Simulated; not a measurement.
# Mg2S2O8, a composed functional: a self-consistent calculation at fixed positions

Program: an electronic-structure code (development build), plane waves with its own PAW datasets. The cell is a slab in vacuum. It was generated, and needn't be a real material.

## Input

Lengths are in Å, energies in eV and positions fractional. Keys for the starting density, mixing and convergence are left out.

```yaml
crystal:
  lattice:
    - [4.668616, 0.0, 0.0]
    - [-2.152665, -7.814077, 0.0]
    - [0.0, 0.0, 11.63611]
  atoms:
    - { symbol: Mg, position: [0.74897, 0.312503, 0.292649] }
    - { symbol: Mg, position: [0.872334, 0.647803, 0.138196] }
    - { symbol: S, position: [0.61163, 0.258889, 0.004808] }
    - { symbol: S, position: [0.142388, 0.013221, 0.256504] }
    - { symbol: O, position: [0.730621, 0.108437, 0.035099] }
    - { symbol: O, position: [0.230977, 0.604678, 0.035167] }
    - { symbol: O, position: [0.058035, 0.191487, 0.23533] }
    - { symbol: O, position: [0.563542, 0.682195, 0.236976] }
    - { symbol: O, position: [0.679528, 0.379036, 0.118271] }
    - { symbol: O, position: [0.089335, 0.9289, 0.149954] }
    - { symbol: O, position: [0.441703, 0.073196, 0.306549] }
    - { symbol: O, position: [0.059772, 0.552084, 0.286457] }
kpoints:
  mp_grid: { grid: [4, 3, 1], shift: [0.0, 0.5, 0.0] }
magnetization:
  spin_polarized: false
scf:
  occupations: { method: gaussian, width: 0.0119 }
  lower_state_search: "off"
hamiltonian:
  pseudopotentials: { kind: paw }
  xc: { exchange: r2scan, correlation: pbesol }
basis:
  ecutwfc: 500
```

## Result

- Free energy: -10217.9484 eV per cell, -851.4957 eV per atom (its zero depends on the PAW datasets)
- Energy extrapolated to zero smearing: -10217.9484 eV per cell
- Valence electrons: 80
- k-points at the start of the run: 7
- Spin: not polarised

Electrons near each atom are the smooth valence density's integral over a sphere (radii in Å: Mg 1.40, S 1.32, O 0.95). The spheres may overlap, only waves up to 11 Å⁻¹ are summed, and the values aren't ionic charges.

| Atom | Electrons |
|---|---|
| Mg 1 | 9.05 |
| Mg 2 | 9.29 |
| S 3 | 6.58 |
| S 4 | 8.61 |
| O 5 | 5.74 |
| O 6 | 5.31 |
| O 7 | 5.80 |
| O 8 | 5.31 |
| O 9 | 5.77 |
| O 10 | 6.03 |
| O 11 | 5.97 |
| O 12 | 5.39 |

Long-wave Fourier components of the smooth valence density, as its integral over the cell times exp(-iG·r), in electrons:

| h k l | d, Å | Re | Im |
|---|---|---|---|
| 0 0 1 | 11.636 | 26.0 | -56.9 |
| 0 1 0 | 7.814 | -3.93 | -8.60 |
| 0 1 1 | 6.487 | -8.06 | 2.92 |
| 0 1 -1 | 6.487 | 0.56 | -1.27 |
| 0 0 2 | 5.818 | -20.5 | -15.6 |
| 0 1 2 | 4.667 | 7.81 | 5.23 |
| 0 1 -2 | 4.667 | -10.3 | -2.62 |
| 1 0 0 | 4.501 | 7.48 | 11.4 |
| 1 -1 0 | 4.444 | -13.7 | -14.5 |
| 1 0 1 | 4.198 | 9.05 | -1.96 |
| 1 0 -1 | 4.198 | -4.45 | 15.7 |
| 1 -1 1 | 4.152 | -15.8 | 1.32 |
| 1 -1 -1 | 4.152 | 9.35 | -9.35 |
| 0 2 0 | 3.907 | -1.80 | -17.4 |

This state isn't known to be the ground state.
